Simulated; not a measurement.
# Yb2Cl2O4H4, r2SCAN: a self-consistent calculation at fixed positions

Program: an electronic-structure code (development build), plane waves with its own PAW datasets. The cell is a known structure type with other elements put in, then strained and with its atoms displaced. It was generated, and needn't be a real material.

## Input

Lengths are in Å, energies in eV and positions fractional. Keys for the starting density, mixing and convergence are left out.

```yaml
crystal:
  lattice:
    - [6.36427, -0.011898, -0.067084]
    - [-0.006856, 3.676704, 3.1e-05]
    - [-1.901443, 0.003483, 6.46312]
  atoms:
    - { symbol: Yb, position: [0.275868, 0.224328, 0.10578] }
    - { symbol: Yb, position: [0.736107, 0.750919, 0.894368] }
    - { symbol: Cl, position: [0.218181, 0.768744, 0.432585] }
    - { symbol: Cl, position: [0.786084, 0.257108, 0.587416] }
    - { symbol: O, position: [0.115509, 0.758512, 0.929194] }
    - { symbol: O, position: [0.901493, 0.269518, 0.096327] }
    - { symbol: H, position: [0.124188, 0.769664, 0.756903] }
    - { symbol: H, position: [0.858783, 0.226717, 0.237005] }
    - { symbol: O, position: [0.542741, 0.740599, 0.159661] }
    - { symbol: O, position: [0.448982, 0.246528, 0.833359] }
    - { symbol: H, position: [0.626564, 0.730352, 0.291233] }
    - { symbol: H, position: [0.346647, 0.259515, 0.705219] }
kpoints:
  mp_grid: { grid: [3, 5, 3], shift: [0.0, 0.0, 0.5] }
magnetization:
  spin_polarized: false
scf:
  occupations: { method: fermi_dirac }
  lower_state_search: standard
hamiltonian:
  pseudopotentials: { kind: paw }
  xc: r2scan
total_charge: -1
basis:
  ecutwfc: 500
```

## Result

- Free energy: -32122.7834 eV per cell, -2676.8986 eV per atom (its zero depends on the PAW datasets)
- Energy extrapolated to zero smearing: -32122.5776 eV per cell
- Valence electrons: 91
- k-points at the start of the run: 23
- Spin: not polarised

Electrons near each atom are the smooth valence density's integral over a sphere (radii in Å: Yb 1.40, Cl 1.28, O 0.95, H 0.66). The spheres may overlap, only waves up to 11 Å⁻¹ are summed, and the values aren't ionic charges.

| Atom | Electrons |
|---|---|
| Yb 1 | 22.10 |
| Yb 2 | 22.02 |
| Cl 3 | 6.28 |
| Cl 4 | 6.30 |
| O 5 | 5.80 |
| O 6 | 5.84 |
| H 7 | 0.66 |
| H 8 | 0.82 |
| O 9 | 5.97 |
| O 10 | 5.94 |
| H 11 | 1.29 |
| H 12 | 1.20 |

Long-wave Fourier components of the smooth valence density, as its integral over the cell times exp(-iG·r), in electrons:

| h k l | d, Å | Re | Im |
|---|---|---|---|
| 0 0 1 | 6.443 | 38.8 | 0.00 |
| 1 0 0 | 6.087 | -4.78 | -0.65 |
| 1 0 -1 | 5.258 | 18.0 | -0.59 |
| 1 0 1 | 3.893 | -22.9 | 0.15 |
| 0 1 0 | 3.677 | 2.87 | 0.23 |
| 1 0 -2 | 3.270 | 27.2 | -1.96 |
| 0 0 2 | 3.221 | 10.9 | -1.58 |
| 0 1 -1 | 3.193 | 15.4 | 1.64 |
| 0 1 1 | 3.193 | -12.1 | -0.55 |
| 1 -1 0 | 3.152 | 22.5 | -4.54 |
| 1 1 0 | 3.142 | -23.2 | -3.07 |
| 2 0 -1 | 3.127 | -17.4 | 3.01 |
| 2 0 0 | 3.043 | -29.1 | 2.79 |
| 1 -1 -1 | 3.017 | 20.1 | -3.30 |

This state isn't known to be the ground state.
